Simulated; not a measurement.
# O4CaGeLi2, PBEsol: a self-consistent calculation at fixed positions

Program: an electronic-structure code (development build), plane waves with its own PAW datasets. The cell is strained, with displaced atoms. It was generated, and needn't be a real material.

## Input

Lengths are in Å, energies in eV and positions fractional. Keys for the starting density, mixing and convergence are left out.

```yaml
crystal:
  lattice:
    - [-2.634561, 2.673641, 3.459471]
    - [2.56645, -2.44251, 3.226202]
    - [2.656667, 2.464616, -3.279297]
  atoms:
    - { symbol: O, position: [0.355745, 0.351378, 0.390758] }
    - { symbol: O, position: [0.658285, 0.056458, 0.001694] }
    - { symbol: O, position: [0.952176, 0.948975, 0.595087] }
    - { symbol: O, position: [0.050221, 0.649042, 0.994593] }
    - { symbol: Ca, position: [0.50064, 0.501281, 0.002199] }
    - { symbol: Ge, position: [0.005691, 0.989976, 0.000299] }
    - { symbol: Li, position: [0.749152, 0.250571, 0.505713] }
    - { symbol: Li, position: [0.245452, 0.761098, 0.501002] }
kpoints:
  mp_grid: { grid: [4, 5, 5], shift: [0.0, 0.0, 0.0] }
magnetization:
  spin_polarized: false
scf:
  occupations: { method: fermi_dirac }
  lower_state_search: "off"
hamiltonian:
  pseudopotentials: { kind: paw }
  xc: pbesol
basis:
  ecutwfc: 420
```

## Result

- Free energy: -8704.5430 eV per cell, -1088.0679 eV per atom (its zero depends on the PAW datasets)
- Energy extrapolated to zero smearing: -8704.5430 eV per cell
- Valence electrons: 54
- k-points at the start of the run: 51
- Spin: not polarised

Electrons near each atom are the smooth valence density's integral over a sphere (radii in Å: O 0.95, Ca 1.40, Ge 1.40, Li 1.40). The spheres may overlap, only waves up to 11 Å⁻¹ are summed, and the values aren't ionic charges.

| Atom | Electrons |
|---|---|
| O 1 | 5.70 |
| O 2 | 5.69 |
| O 3 | 5.73 |
| O 4 | 5.82 |
| Ca 5 | 8.50 |
| Ge 6 | 14.97 |
| Li 7 | 3.68 |
| Li 8 | 3.60 |

Long-wave Fourier components of the smooth valence density, as the integral over the cell of the density times exp(-iG·r), in electrons:

| h k l | d, Å | Re | Im |
|---|---|---|---|
| 1 0 0 | 4.211 | 7.99 | -0.16 |
| 1 0 -1 | 4.155 | 7.89 | -0.83 |
| 0 1 0 | 4.072 | 7.78 | 0.56 |
| 0 1 -1 | 3.936 | 7.57 | 0.32 |
| 0 0 1 | 3.677 | 14.9 | -0.27 |
| 1 -1 0 | 3.642 | 14.7 | -1.39 |
| 1 1 -1 | 3.336 | 6.00 | 0.68 |
| 1 -1 -1 | 2.611 | 3.93 | 0.06 |
| 1 -1 1 | 2.564 | 4.11 | -0.96 |
| 2 0 -1 | 2.542 | 15.3 | -13.9 |
| 1 1 0 | 2.515 | 16.9 | 13.9 |
| 1 1 -2 | 2.428 | 17.0 | 13.3 |
| 0 2 -1 | 2.385 | 15.1 | -12.1 |
| 2 -1 -1 | 2.224 | 1.45 | -7.55 |

This state isn't known to be the ground state.
